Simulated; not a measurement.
# In8O12, a composed functional: a self-consistent calculation at fixed positions

Program: an electronic-structure code (development build), plane waves with its own PAW datasets. The cell is strained, with displaced atoms. It was generated, and needn't be a real material.

## Input

Lengths are in Å, energies in eV and positions fractional. Keys for the starting density, mixing and convergence are left out.

```yaml
crystal:
  lattice:
    - [5.350812, 3.082804, -4.728362]
    - [-2.682512, 4.640206, 0.002418]
    - [2.669492, 1.54168, 4.721835]
  atoms:
    - { symbol: In, position: [0.148908, 0.49883, 0.236811] }
    - { symbol: In, position: [0.640495, 0.021907, 0.751577] }
    - { symbol: In, position: [0.337738, 0.493709, 0.763495] }
    - { symbol: In, position: [0.879333, 0.971842, 0.243027] }
    - { symbol: In, position: [0.391662, 0.953106, 0.312324] }
    - { symbol: In, position: [0.840598, 0.512184, 0.763502] }
    - { symbol: In, position: [0.141109, 0.072241, 0.702957] }
    - { symbol: In, position: [0.644999, 0.490224, 0.240549] }
    - { symbol: O, position: [0.429267, 0.32422, 0.126757] }
    - { symbol: O, position: [0.90642, 0.864101, 0.639822] }
    - { symbol: O, position: [0.267873, 0.838691, 0.00729] }
    - { symbol: O, position: [0.758301, 0.304303, 0.488344] }
    - { symbol: O, position: [0.076311, 0.348767, 0.848144] }
    - { symbol: O, position: [0.619852, 0.892062, 0.35171] }
    - { symbol: O, position: [0.109562, 0.13819, 0.365831] }
    - { symbol: O, position: [0.609569, 0.646498, 0.853438] }
    - { symbol: O, position: [0.223646, 0.704681, 0.507942] }
    - { symbol: O, position: [0.730376, 0.215569, 0.982708] }
    - { symbol: O, position: [0.402722, 0.138879, 0.682244] }
    - { symbol: O, position: [0.8973, 0.648724, 0.164785] }
kpoints:
  mp_grid: { grid: [3, 4, 3], shift: [0.0, 0.5, 0.5] }
magnetization:
  spin_polarized: false
scf:
  occupations: { method: cold, width: 0.0644 }
  lower_state_search: "off"
hamiltonian:
  pseudopotentials: { kind: paw }
  xc: { exchange: r2scan, correlation: pbe }
basis:
  ecutwfc: 500
```

## Result

- Free energy: -51713.6318 eV per cell, -2585.6816 eV per atom (its zero depends on the PAW datasets)
- Energy extrapolated to zero smearing: -51713.6318 eV per cell
- Valence electrons: 176
- k-points at the start of the run: 18
- Spin: not polarised

Electrons near each atom are the smooth valence density's integral over a sphere (radii in Å: In 1.40, O 0.95). The spheres may overlap, only waves up to 11 Å⁻¹ are summed, and the values aren't ionic charges.

| Atom | Electrons |
|---|---|
| In 1 | 11.69 |
| In 2 | 12.27 |
| In 3 | 11.71 |
| In 4 | 12.01 |
| In 5 | 12.10 |
| In 6 | 11.96 |
| In 7 | 12.43 |
| In 8 | 12.03 |
| O 9 | 5.74 |
| O 10 | 5.76 |
| O 11 | 5.71 |
| O 12 | 5.88 |
| O 13 | 5.92 |
| O 14 | 5.88 |
| O 15 | 5.86 |
| O 16 | 5.78 |
| O 17 | 5.85 |
| O 18 | 5.94 |
| O 19 | 5.88 |
| O 20 | 5.91 |

Long-wave Fourier components of the smooth valence density, as its integral over the cell times exp(-iG·r), in electrons:

| h k l | d, Å | Re | Im |
|---|---|---|---|
| 1 0 0 | 7.756 | -0.39 | 2.70 |
| 0 0 1 | 5.623 | -2.76 | 1.56 |
| 0 1 0 | 5.360 | 1.84 | -3.49 |
| 1 0 -1 | 4.724 | -5.34 | 4.81 |
| 1 -1 0 | 4.412 | -1.30 | -1.94 |
| 1 1 0 | 4.406 | -3.74 | -0.65 |
| 1 0 1 | 4.398 | -1.68 | 4.44 |
| 0 1 1 | 3.880 | -7.16 | -2.47 |
| 0 1 -1 | 3.880 | -24.8 | -0.95 |
| 2 0 0 | 3.878 | -20.3 | -3.12 |
| 1 -1 -1 | 3.546 | 2.66 | -2.64 |
| 1 1 -1 | 3.542 | -2.13 | 7.48 |
| 1 -1 1 | 3.401 | -1.16 | 2.57 |
| 1 1 1 | 3.399 | 2.60 | -0.90 |

This state isn't known to be the ground state.
